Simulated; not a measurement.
# FH, ωPBEh: a self-consistent calculation at fixed positions

Program: an electronic-structure code (development build), plane waves with its own PAW datasets. The system is an isolated atom, molecule or cluster in a periodic box.

## Input

Lengths are in Å, energies in eV and positions fractional. Keys for the starting density, mixing and convergence are left out.

```yaml
crystal:
  lattice:
    - [10.779342, 0.0, 0.0]
    - [0.0, 11.867782, 0.0]
    - [0.0, 0.0, 11.238628]
  atoms:
    - { symbol: F, position: [0.500457163, 0.536321563, 0.488819389], spin: 2.0 }
    - { symbol: H, position: [0.499542837, 0.463678437, 0.511180611] }
kpoints:
  mp_grid: { grid: [1, 1, 1], shift: [0, 0, 0] }
magnetization:
  spin_polarized: true
scf:
  occupations: { method: gaussian, width: 0.1728 }
hamiltonian:
  pseudopotentials: { kind: paw }
  xc: wpbeh
basis:
  ecutwfc: 420
```

## Result

- Free energy: -824.4088 eV per cell, -412.2044 eV per atom (its zero depends on the PAW datasets)
- Valence electrons: 8
- k-points at the start of the run: 1
- Spin: collinear, with every site's spin moment under 0.01 μB

Electrons near each atom are the smooth valence density's integral over a sphere (radii in Å: F 0.96, H 0.66). The spheres may overlap, only waves up to 11 Å⁻¹ are summed, and the values aren't ionic charges.

| Atom | Electrons |
|---|---|
| F 1 | 6.86 |
| H 2 | 1.25 |

Long-wave Fourier components of the smooth valence density, as its integral over the cell times exp(-iG·r), in electrons:

| h k l | d, Å | Re | Im |
|---|---|---|---|
| 0 1 0 | 11.868 | -7.65 | 1.51 |
| 0 0 1 | 11.239 | -7.80 | -0.47 |
| 1 0 0 | 10.779 | -7.80 | 0.02 |
| 0 1 1 | 8.160 | 7.57 | -1.03 |
| 0 1 -1 | 8.160 | 7.35 | -1.93 |
| 1 1 0 | 7.979 | 7.46 | -1.50 |
| 1 -1 0 | 7.979 | 7.46 | 1.46 |
| 1 0 1 | 7.779 | 7.60 | 0.44 |
| 1 0 -1 | 7.779 | 7.60 | -0.47 |
| 1 1 1 | 6.506 | -7.38 | 1.02 |
| 1 1 -1 | 6.506 | -7.16 | 1.90 |
| 1 -1 1 | 6.506 | -7.17 | -1.86 |
| 1 -1 -1 | 6.506 | -7.39 | -0.98 |
| 0 2 0 | 5.934 | 6.68 | -2.79 |

This state isn't known to be the ground state.
